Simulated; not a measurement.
# KErS2, r2SCAN: a self-consistent calculation at fixed positions

Program: an electronic-structure code (development build), plane waves with its own PAW datasets. The cell is a slab in vacuum. It was generated, and needn't be a real material.

## Input

Lengths are in Å, energies in eV and positions fractional. Keys for the starting density, mixing and convergence are left out.

```yaml
crystal:
  lattice:
    - [7.618446, 0.0, 0.0]
    - [-1.077475, -3.830066, 0.0]
    - [0.0, 0.0, 19.70158492]
  atoms:
    - { symbol: K, position: [0.053813, 0.572871, 0.56856263] }
    - { symbol: Er, position: [0.53041, 0.293103, 0.48495722] }
    - { symbol: S, position: [0.289518, 0.691648, 0.43143737] }
    - { symbol: S, position: [0.741333, 0.990137, 0.52918597] }
kpoints:
  mp_grid: { grid: [3, 5, 1], shift: [0.5, 0.5, 0.0] }
magnetization:
  spin_polarized: false
scf:
  occupations: { method: cold, width: 0.1855 }
hamiltonian:
  pseudopotentials: { kind: paw }
  xc: r2scan
efield:
  axis: 3
  dipole_correction: true
basis:
  ecutwfc: 500
```

## Result

- Free energy: -15454.8471 eV per cell, -3863.7118 eV per atom (its zero depends on the PAW datasets)
- Energy extrapolated to zero smearing: -15454.8104 eV per cell
- Valence electrons: 43
- k-points at the start of the run: 8
- Spin: not polarised

Electrons near each atom are the smooth valence density's integral over a sphere (radii in Å: K 1.40, Er 1.40, S 1.32). The spheres may overlap, only waves up to 11 Å⁻¹ are summed, and the values aren't ionic charges.

| Atom | Electrons |
|---|---|
| K 1 | 7.83 |
| Er 2 | 19.91 |
| S 3 | 5.14 |
| S 4 | 5.39 |

Long-wave Fourier components of the smooth valence density, as its integral over the cell times exp(-iG·r), in electrons:

| h k l | d, Å | Re | Im |
|---|---|---|---|
| 0 0 1 | 19.702 | -40.8 | 0.09 |
| 0 0 2 | 9.851 | 35.0 | -0.03 |
| 1 0 0 | 7.334 | -13.9 | 1.45 |
| 1 0 1 | 6.873 | 12.2 | 3.23 |
| 1 0 -1 | 6.873 | 16.1 | -7.26 |
| 0 0 3 | 6.567 | -27.0 | -0.37 |
| 1 0 2 | 5.883 | -11.6 | -6.01 |
| 1 0 -2 | 5.883 | -18.2 | 13.0 |
| 0 0 4 | 4.925 | 18.8 | 1.24 |
| 1 0 3 | 4.892 | 12.0 | 6.81 |
| 1 0 -3 | 4.892 | 19.6 | -17.4 |
| 1 0 4 | 4.089 | -13.1 | -6.12 |
| 1 0 -4 | 4.089 | -19.9 | 19.6 |
| 0 0 5 | 3.940 | -12.0 | -2.62 |

This state isn't known to be the ground state.
